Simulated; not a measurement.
# Be2Ga, r2SCAN0: a self-consistent calculation at fixed positions

Program: an electronic-structure code (development build), plane waves with its own PAW datasets. The cell is a known structure type with other elements put in, at an estimated volume. It was generated, and needn't be a real material.

## Input

Lengths are in Å, energies in eV and positions fractional. Keys for the starting density, mixing and convergence are left out.

```yaml
crystal:
  lattice:
    - [0.0, 2.665512, 2.665512]
    - [2.665512, 0.0, 2.665512]
    - [2.665512, 2.665512, 0.0]
  atoms:
    - { symbol: Be, position: [0.25, 0.25, 0.25] }
    - { symbol: Be, position: [0.75, 0.75, 0.75] }
    - { symbol: Ga, position: [0.0, 0.0, 0.0] }
kpoints:
  mp_grid: { grid: [4, 4, 4], shift: [0, 0, 0] }
magnetization:
  spin_polarized: false
scf:
  occupations: { method: fermi_dirac }
hamiltonian:
  pseudopotentials: { kind: paw }
  xc: r2scan0
basis:
  ecutwfc: 500
```

## Result

The hybrid ran on the mesh above. Its free energy and density were then corrected to a 6×6×6 mesh, by adding the change that an r2SCAN run showed between the two meshes.

- Free energy: -3974.6512 eV per cell, -1324.8837 eV per atom (its zero depends on the PAW datasets)
- Valence electrons: 17
- k-points at the start of the run: 8
- Spin: not polarised

Electrons near each atom are the smooth valence density's integral over a sphere (radii in Å: Be 1.31, Ga 1.40). The spheres may overlap, only waves up to 11 Å⁻¹ are summed, and the values aren't ionic charges.

| Atom | Electrons |
|---|---|
| Be 1 | 1.88 |
| Be 2 | 1.88 |
| Ga 3 | 12.58 |

Long-wave Fourier components of the smooth valence density, as its integral over the cell times exp(-iG·r), in electrons:

| h k l | d, Å | Re | Im |
|---|---|---|---|
| 0 0 1 | 3.078 | 9.22 | 0.00 |
| 0 1 0 | 3.078 | 9.22 | 0.00 |
| 1 0 0 | 3.078 | 9.22 | 0.00 |
| 1 1 1 | 3.078 | 9.22 | 0.00 |
| 0 1 1 | 2.666 | 7.82 | 0.00 |
| 1 0 1 | 2.666 | 7.82 | 0.00 |
| 1 1 0 | 2.666 | 7.82 | 0.00 |
| 0 1 -1 | 1.885 | 6.53 | 0.00 |
| 1 0 -1 | 1.885 | 6.53 | 0.00 |
| 1 1 2 | 1.885 | 6.53 | 0.00 |
| 1 2 1 | 1.885 | 6.53 | 0.00 |
| 1 -1 0 | 1.885 | 6.53 | 0.00 |
| 2 1 1 | 1.885 | 6.53 | 0.00 |
| 0 1 2 | 1.607 | 5.69 | 0.00 |

This state isn't known to be the ground state.
